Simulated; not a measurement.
# Ba2O6MnW, PBE: a self-consistent calculation at fixed positions

Program: an electronic-structure code (development build), plane waves with its own PAW datasets. The cell is strained, with displaced atoms. It was generated, and needn't be a real material.

## Input

Lengths are in Å, energies in eV and positions fractional. Keys for the starting density, mixing and convergence are left out.

```yaml
crystal:
  lattice:
    - [0.008944, 4.024533, 4.003444]
    - [3.999048, 0.008261, 4.004127]
    - [4.000219, 4.026388, 0.007089]
  atoms:
    - { symbol: Ba, position: [0.242666, 0.259606, 0.234339] }
    - { symbol: Ba, position: [0.764705, 0.741348, 0.749685] }
    - { symbol: O, position: [0.742189, 0.251845, 0.247414] }
    - { symbol: O, position: [0.256329, 0.735951, 0.264289] }
    - { symbol: O, position: [0.267453, 0.708793, 0.763933] }
    - { symbol: O, position: [0.768277, 0.225335, 0.758014] }
    - { symbol: O, position: [0.249943, 0.23543, 0.76361] }
    - { symbol: O, position: [0.735967, 0.764338, 0.255062] }
    - { symbol: Mn, position: [0.006213, 0.998581, 0.008881] }
    - { symbol: W, position: [0.485013, 0.516524, 0.513979] }
kpoints:
  mp_grid: { grid: [4, 4, 4], shift: [0.0, 0.0, 0.0] }
magnetization:
  spin_polarized: false
scf:
  occupations: { method: fermi_dirac, width: 0.0772 }
  lower_state_search: "off"
hamiltonian:
  pseudopotentials: { kind: paw }
  xc: pbe
basis:
  ecutwfc: 420
```

## Result

- Free energy: -29594.9991 eV per cell, -2959.4999 eV per atom (its zero depends on the PAW datasets)
- Energy extrapolated to zero smearing: -29594.9373 eV per cell
- Valence electrons: 85
- k-points at the start of the run: 36
- Spin: not polarised

Electrons near each atom are the smooth valence density's integral over a sphere (radii in Å: Ba 1.40, O 0.95, Mn 1.40, W 1.40). The spheres may overlap, only waves up to 11 Å⁻¹ are summed, and the values aren't ionic charges.

| Atom | Electrons |
|---|---|
| Ba 1 | 7.46 |
| Ba 2 | 7.44 |
| O 3 | 5.68 |
| O 4 | 5.74 |
| O 5 | 5.84 |
| O 6 | 5.67 |
| O 7 | 5.71 |
| O 8 | 5.71 |
| Mn 9 | 15.16 |
| W 10 | 13.23 |

Long-wave Fourier components of the smooth valence density, as the integral over the cell of the density times exp(-iG·r), in electrons:

| h k l | d, Å | Re | Im |
|---|---|---|---|
| 1 1 1 | 4.635 | 1.64 | -0.16 |
| 0 0 1 | 4.624 | 3.61 | 0.16 |
| 0 1 0 | 4.622 | 1.63 | 0.88 |
| 1 0 0 | 4.621 | 2.34 | -1.38 |
| 1 0 1 | 4.021 | 20.9 | -0.65 |
| 1 1 0 | 4.000 | 20.8 | 0.78 |
| 0 1 1 | 3.995 | 20.8 | -3.80 |
| 2 1 1 | 2.838 | 14.1 | -0.40 |
| 1 1 2 | 2.838 | 13.9 | -2.21 |
| 0 1 -1 | 2.834 | 14.0 | -0.63 |
| 1 -1 0 | 2.831 | 14.3 | 4.13 |
| 1 2 1 | 2.829 | 14.2 | -2.63 |
| 1 0 -1 | 2.824 | 14.0 | -0.05 |
| 2 1 2 | 2.425 | 4.65 | -1.08 |

This state isn't known to be the ground state. Spin polarisation was switched off, and a magnetic state may lie much lower.
